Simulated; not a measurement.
# Zn2Ge2O6, PBE: a self-consistent calculation at fixed positions

Program: an electronic-structure code (development build), plane waves with its own PAW datasets. The cell is a known structure type with other elements put in, at an estimated volume. It was generated, and needn't be a real material.

## Input

Lengths are in Å, energies in eV and positions fractional. Keys for the starting density, mixing and convergence are left out.

```yaml
crystal:
  lattice:
    - [5.016662, 0.0, 0.0]
    - [-2.508331, 4.344563, 0.0]
    - [-2.508331, 1.448188, 4.776443]
  atoms:
    - { symbol: Zn, position: [0.36388, 0.63612, 0.09164] }
    - { symbol: Zn, position: [0.63612, 0.36388, 0.90836] }
    - { symbol: Ge, position: [0.15687, 0.84313, 0.47061] }
    - { symbol: Ge, position: [0.84313, 0.15687, 0.52939] }
    - { symbol: O, position: [0.5599, 0.796, 0.7221] }
    - { symbol: O, position: [0.204, 0.0418, 0.7221] }
    - { symbol: O, position: [0.9582, 0.4401, 0.7221] }
    - { symbol: O, position: [0.4401, 0.204, 0.2779] }
    - { symbol: O, position: [0.796, 0.9582, 0.2779] }
    - { symbol: O, position: [0.0418, 0.5599, 0.2779] }
kpoints:
  mp_grid: { grid: [4, 4, 4], shift: [0.0, 0.0, 0.0] }
magnetization:
  spin_polarized: false
scf:
  occupations: { method: fermi_dirac, width: 0.1083 }
  lower_state_search: "off"
hamiltonian:
  pseudopotentials: { kind: paw }
  xc: pbe
basis:
  ecutwfc: 420
```

## Result

- Free energy: -18632.8891 eV per cell, -1863.2889 eV per atom (its zero depends on the PAW datasets)
- Energy extrapolated to zero smearing: -18632.8891 eV per cell
- Valence electrons: 88
- k-points at the start of the run: 14
- Spin: not polarised

Electrons near each atom are the smooth valence density's integral over a sphere (radii in Å: Zn 1.40, Ge 1.40, O 0.95). The spheres may overlap, only waves up to 11 Å⁻¹ are summed, and the values aren't ionic charges.

| Atom | Electrons |
|---|---|
| Zn 1 | 11.19 |
| Zn 2 | 11.19 |
| Ge 3 | 14.39 |
| Ge 4 | 14.39 |
| O 5 | 5.75 |
| O 6 | 5.75 |
| O 7 | 5.75 |
| O 8 | 5.75 |
| O 9 | 5.75 |
| O 10 | 5.75 |

Long-wave Fourier components of the smooth valence density, as its integral over the cell times exp(-iG·r), in electrons:

| h k l | d, Å | Re | Im |
|---|---|---|---|
| 0 0 1 | 4.776 | -11.5 | 0.00 |
| 0 1 0 | 4.158 | 2.85 | 0.00 |
| 1 0 0 | 4.158 | 2.85 | 0.00 |
| 1 -1 -1 | 4.158 | 2.85 | 0.00 |
| 0 1 1 | 3.715 | -14.6 | 0.00 |
| 1 0 -1 | 3.715 | -14.6 | 0.00 |
| 1 -1 0 | 3.715 | -14.6 | 0.00 |
| 0 1 -1 | 2.764 | -25.7 | 0.00 |
| 1 0 1 | 2.764 | -25.7 | 0.00 |
| 1 -1 -2 | 2.764 | -25.7 | 0.00 |
| 1 1 0 | 2.508 | 21.3 | 0.00 |
| 2 -1 -1 | 2.508 | 21.3 | 0.00 |
| 1 -2 -1 | 2.508 | 21.3 | 0.00 |
| 1 0 -2 | 2.392 | 8.40 | 0.00 |

This state isn't known to be the ground state.
